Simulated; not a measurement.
# F8B2Li2, PBE: a self-consistent calculation at fixed positions

Program: an electronic-structure code (development build), plane waves with its own PAW datasets. The cell is a known structure type with other elements put in, then strained and with its atoms displaced. It was generated, and needn't be a real material.

## Input

Lengths are in Å, energies in eV and positions fractional. Keys for the starting density, mixing and convergence are left out.

```yaml
crystal:
  lattice:
    - [0.013069, 4.524047, -0.124038]
    - [4.622499, 0.013069, -0.039604]
    - [2.357841, 2.394013, -4.698556]
  atoms:
    - { symbol: F, position: [0.085372, 0.310127, 0.962449] }
    - { symbol: F, position: [0.835179, 0.99927, 0.392492] }
    - { symbol: F, position: [0.453169, 0.752947, 0.928783] }
    - { symbol: F, position: [0.264446, 0.657905, 0.381605] }
    - { symbol: F, position: [0.890213, 0.687416, 0.092435] }
    - { symbol: F, position: [0.174634, 0.005771, 0.592929] }
    - { symbol: F, position: [0.525163, 0.264336, 0.07594] }
    - { symbol: F, position: [0.762493, 0.391182, 0.595902] }
    - { symbol: B, position: [0.890778, 0.624567, 0.732477] }
    - { symbol: B, position: [0.137253, 0.374625, 0.218775] }
    - { symbol: Li, position: [0.372793, 0.110571, 0.716716] }
    - { symbol: Li, position: [0.616366, 0.866771, 0.249118] }
kpoints:
  mp_grid: { grid: [5, 5, 4], shift: [0.0, 0.5, 0.0] }
magnetization:
  spin_polarized: false
scf:
  occupations: { method: fermi_dirac }
  lower_state_search: "off"
hamiltonian:
  pseudopotentials: { kind: paw }
  xc: pbe
basis:
  ecutwfc: 420
```

## Result

- Free energy: -7184.0617 eV per cell, -598.6718 eV per atom (its zero depends on the PAW datasets)
- Energy extrapolated to zero smearing: -7184.0617 eV per cell
- Valence electrons: 68
- k-points at the start of the run: 51
- Spin: not polarised

Electrons near each atom are the smooth valence density's integral over a sphere (radii in Å: F 0.96, B 1.15, Li 1.40). The spheres may overlap, only waves up to 11 Å⁻¹ are summed, and the values aren't ionic charges.

| Atom | Electrons |
|---|---|
| F 1 | 6.71 |
| F 2 | 6.71 |
| F 3 | 6.70 |
| F 4 | 6.73 |
| F 5 | 6.72 |
| F 6 | 6.72 |
| F 7 | 6.71 |
| F 8 | 6.68 |
| B 9 | 2.06 |
| B 10 | 2.34 |
| Li 11 | 5.51 |
| Li 12 | 6.56 |

Long-wave Fourier components of the smooth valence density, as the integral over the cell of the density times exp(-iG·r), in electrons:

| h k l | d, Å | Re | Im |
|---|---|---|---|
| 0 0 1 | 4.611 | 2.38 | -3.40 |
| 0 1 1 | 4.160 | -2.79 | -0.77 |
| 1 0 1 | 4.148 | -2.24 | -1.19 |
| 0 1 0 | 4.104 | 0.14 | 1.41 |
| 1 0 0 | 3.973 | 2.85 | -0.52 |
| 1 1 1 | 3.239 | 1.18 | 1.00 |
| 1 -1 0 | 3.223 | -2.43 | -0.76 |
| 1 1 2 | 2.717 | 0.33 | 2.02 |
| 1 -1 1 | 2.676 | 8.15 | 1.28 |
| 1 -1 -1 | 2.609 | -3.80 | 3.16 |
| 1 0 2 | 2.609 | 9.28 | -2.48 |
| 1 1 0 | 2.589 | 1.35 | -2.89 |
| 0 1 2 | 2.580 | -12.1 | -0.89 |
| 0 1 -1 | 2.540 | -12.2 | -1.13 |

This state isn't known to be the ground state.
